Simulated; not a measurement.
# S4Li2Ni2, r2SCAN +U: a self-consistent calculation at fixed positions

Program: an electronic-structure code (development build), plane waves with its own PAW datasets. The cell is a known structure type with other elements put in, at an estimated volume. It was generated, and needn't be a real material.

## Input

Lengths are in Å, energies in eV and positions fractional. Keys for the starting density, mixing and convergence are left out.

```yaml
crystal:
  lattice:
    - [0.0, 0.0, 5.12135099]
    - [5.92748935, 0.0, 0.0]
    - [2.96374468, 5.13557683, -2.5606755]
  atoms:
    - { symbol: S, position: [0.865, 0.085, 0.23], spin: 0.0 }
    - { symbol: S, position: [0.635, 0.915, 0.77], spin: 0.0 }
    - { symbol: S, position: [0.135, 0.315, 0.77], spin: 0.0 }
    - { symbol: S, position: [0.365, 0.685, 0.23], spin: 0.0 }
    - { symbol: Li, position: [0.28, 0.72, 0.56], spin: 0.0 }
    - { symbol: Li, position: [0.72, 0.28, 0.44], spin: 0.0 }
    - { symbol: Ni, position: [0.0, 0.0, 0.0], spin: 2.0 }
    - { symbol: Ni, position: [0.5, 0.0, 0.0], spin: -2.0 }
kpoints:
  mp_grid: { grid: [4, 4, 4], shift: [0.0, 0.0, 0.0] }
magnetization:
  spin_polarized: true
scf:
  occupations: { method: fermi_dirac }
hamiltonian:
  pseudopotentials: { kind: paw }
  xc: r2scan
  hubbard:
    projectors: all-electron-ortho-atomic
    sites: [{ species: Ni, l: d, u_eff: 6.0 }]
basis:
  ecutwfc: 500
```

## Result

- Free energy: -15723.2200 eV per cell, -1965.4025 eV per atom (its zero depends on the PAW datasets)
- Energy extrapolated to zero smearing: -15723.1916 eV per cell
- Valence electrons: 66
- k-points at the start of the run: 36 (the crystal's symmetry wasn't imposed)
- Spin: collinear
- Total spin moment of the cell: about 0.0 μB

Electrons near each atom are the smooth valence density's integral over a sphere (radii in Å: S 1.32, Li 1.40, Ni 1.38). The spheres may overlap, only waves up to 11 Å⁻¹ are summed, and the values aren't ionic charges. The spin moments are the program's own, from other spheres that don't overlap.

| Atom | Electrons | Spin moment, μB |
|---|---|---|
| S 1 | 5.54 | -0.06 |
| S 2 | 5.54 | 0.04 |
| S 3 | 5.55 | -0.03 |
| S 4 | 5.54 | 0.02 |
| Li 5 | 2.81 | 0.01 |
| Li 6 | 2.81 | 0.01 |
| Ni 7 | 18.45 | 1.32 |
| Ni 8 | 18.45 | -1.28 |

Long-wave Fourier components of the smooth valence density, as its integral over the cell times exp(-iG·r), in electrons:

| h k l | d, Å | Re | Im |
|---|---|---|---|
| 0 0 1 | 5.136 | 30.0 | 0.01 |
| 0 1 1 | 5.134 | 35.4 | -0.01 |
| 0 1 0 | 5.134 | 35.4 | -0.02 |
| 1 0 -1 | 4.583 | -0.83 | 0.00 |
| 1 0 0 | 4.583 | -0.80 | 0.00 |
| 1 1 0 | 3.875 | 4.11 | -0.01 |
| 1 -1 -1 | 3.875 | 4.11 | 0.01 |
| 1 -1 -2 | 3.093 | -3.47 | -10.4 |
| 1 1 -1 | 3.093 | -3.47 | 10.4 |
| 1 1 1 | 3.093 | -3.47 | -10.6 |
| 1 -1 0 | 3.093 | -3.48 | 10.5 |
| 0 1 2 | 2.965 | 26.8 | -0.01 |
| 0 1 -1 | 2.965 | 26.8 | -0.02 |
| 0 2 1 | 2.964 | 22.4 | -0.01 |

This state isn't known to be the ground state.
